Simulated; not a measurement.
# N2Mg4F2, r2SCAN: a self-consistent calculation at fixed positions

Program: an electronic-structure code (development build), plane waves with its own PAW datasets. The cell matches entry 1528308 of the Crystallography Open Database, at 1.001 times its volume per atom.

## Input

Lengths are in Å, energies in eV and positions fractional. Keys for the starting density, mixing and convergence are left out.

```yaml
crystal:
  lattice:
    - [0.0, 4.186784, 0.0]
    - [4.186784, 0.0, 0.0]
    - [2.093392, 2.093392, -5.02194]
  atoms:
    - { symbol: "N", position: [0.5, 0.5, 0.0] }
    - { symbol: "N", position: [0.25, 0.75, 0.5] }
    - { symbol: Mg, position: [0.1595, 0.1595, 0.681] }
    - { symbol: Mg, position: [0.9095, 0.4095, 0.181] }
    - { symbol: Mg, position: [0.5905, 0.0905, 0.819] }
    - { symbol: Mg, position: [0.8405, 0.8405, 0.319] }
    - { symbol: F, position: [0.0, 0.0, 0.0] }
    - { symbol: F, position: [0.75, 0.25, 0.5] }
kpoints:
  mp_grid: { grid: [5, 5, 4], shift: [0.0, 0.0, 0.0] }
magnetization:
  spin_polarized: false
scf:
  occupations: { method: methfessel_paxton, width: 0.027 }
  lower_state_search: "off"
hamiltonian:
  pseudopotentials: { kind: paw }
  xc: r2scan
basis:
  ecutwfc: 500
```

## Result

- Free energy: -10088.6706 eV per cell, -1261.0838 eV per atom (its zero depends on the PAW datasets)
- Energy extrapolated to zero smearing: -10088.6705 eV per cell
- Valence electrons: 64
- k-points at the start of the run: 33
- Spin: not polarised

Electrons near each atom are the smooth valence density's integral over a sphere (radii in Å: N 1.02, Mg 1.40, F 0.96). The spheres may overlap, only waves up to 11 Å⁻¹ are summed, and the values aren't ionic charges.

| Atom | Electrons |
|---|---|
| N 1 | 4.68 |
| N 2 | 4.68 |
| Mg 3 | 10.56 |
| Mg 4 | 10.56 |
| Mg 5 | 10.56 |
| Mg 6 | 10.56 |
| F 7 | 7.02 |
| F 8 | 7.02 |

Long-wave Fourier components of the smooth valence density, as its integral over the cell times exp(-iG·r), in electrons:

| h k l | d, Å | Re | Im |
|---|---|---|---|
| 0 1 0 | 3.865 | 10.0 | -10.0 |
| 0 1 1 | 3.865 | 10.0 | 10.0 |
| 1 0 0 | 3.865 | 10.0 | 10.0 |
| 1 0 1 | 3.865 | 10.0 | -10.0 |
| 0 1 2 | 2.615 | -11.1 | 11.1 |
| 0 1 -1 | 2.615 | -11.1 | -11.1 |
| 1 0 2 | 2.615 | -11.1 | -11.1 |
| 1 0 -1 | 2.615 | -11.1 | 11.1 |
| 1 1 0 | 2.550 | 4.85 | 0.00 |
| 1 1 2 | 2.550 | 4.85 | 0.00 |
| 1 -1 1 | 2.550 | 4.85 | 0.00 |
| 1 -1 -1 | 2.550 | 4.85 | 0.00 |
| 0 0 2 | 2.511 | -1.32 | 0.00 |
| 0 2 1 | 2.093 | 36.5 | 0.00 |

This state isn't known to be the ground state.
